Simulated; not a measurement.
# Ni2As2S2, B3LYP: a self-consistent calculation at fixed positions

Program: an electronic-structure code (development build), plane waves with its own PAW datasets. The cell is a known structure type with other elements put in, at an estimated volume. It was generated, and needn't be a real material.

## Input

Lengths are in Å, energies in eV and positions fractional. Keys for the starting density, mixing and convergence are left out.

```yaml
crystal:
  lattice:
    - [4.628383, 0.0, 0.0]
    - [0.0, 5.562798, 0.0]
    - [-0.011827, 0.0, 3.387111]
  atoms:
    - { symbol: Ni, position: [0.24824, 0.0, 0.2448], spin: 2.0 }
    - { symbol: Ni, position: [0.75176, 0.5, 0.7552], spin: 2.0 }
    - { symbol: As, position: [0.04766, 0.37149, 0.25547] }
    - { symbol: As, position: [0.95234, 0.87149, 0.74453] }
    - { symbol: S, position: [0.44104, 0.62236, 0.24239] }
    - { symbol: S, position: [0.55896, 0.12236, 0.75761] }
kpoints:
  mp_grid: { grid: [4, 3, 5], shift: [0, 0, 0] }
magnetization:
  spin_polarized: true
scf:
  occupations: { method: fermi_dirac }
hamiltonian:
  pseudopotentials: { kind: paw }
  xc: b3lyp
basis:
  ecutwfc: 420
```

## Result

- Free energy: -23237.2254 eV per cell, -3872.8709 eV per atom (its zero depends on the PAW datasets)
- Energy extrapolated to zero smearing: -23237.2151 eV per cell
- Valence electrons: 78
- k-points at the start of the run: 22
- Spin: collinear
- Total spin moment of the cell: about 2.0 μB

Electrons near each atom are the smooth valence density's integral over a sphere (radii in Å: Ni 1.38, As 1.40, S 1.32). The spheres may overlap, only waves up to 11 Å⁻¹ are summed, and the values aren't ionic charges. The spin moments are the program's own, from other spheres that don't overlap.

| Atom | Electrons | Spin moment, μB |
|---|---|---|
| Ni 1 | 18.25 | 0.85 |
| Ni 2 | 18.25 | 0.85 |
| As 3 | 14.37 | 0.00 |
| As 4 | 14.37 | 0.00 |
| S 5 | 5.57 | 0.12 |
| S 6 | 5.57 | 0.12 |

Long-wave Fourier components of the smooth valence density, as the integral over the cell of the density times exp(-iG·r), in electrons:

| h k l | d, Å | Re | Im |
|---|---|---|---|
| 1 0 0 | 4.628 | 16.2 | 0.00 |
| 1 1 0 | 3.558 | -3.04 | -23.1 |
| 1 -1 0 | 3.558 | 3.04 | -23.1 |
| 0 0 1 | 3.387 | 0.50 | 0.00 |
| 0 1 1 | 2.893 | -10.8 | -9.75 |
| 0 1 -1 | 2.893 | 10.8 | 9.75 |
| 0 2 0 | 2.781 | 25.6 | 14.4 |
| 1 0 -1 | 2.738 | 32.4 | 0.00 |
| 1 0 1 | 2.729 | -33.9 | 0.00 |
| 1 1 -1 | 2.457 | 14.3 | -9.66 |
| 1 -1 -1 | 2.457 | -14.3 | -9.66 |
| 1 1 1 | 2.450 | -13.9 | 7.90 |
| 1 -1 1 | 2.450 | 13.9 | 7.90 |
| 1 2 0 | 2.384 | -0.47 | 19.2 |

This state isn't known to be the ground state.
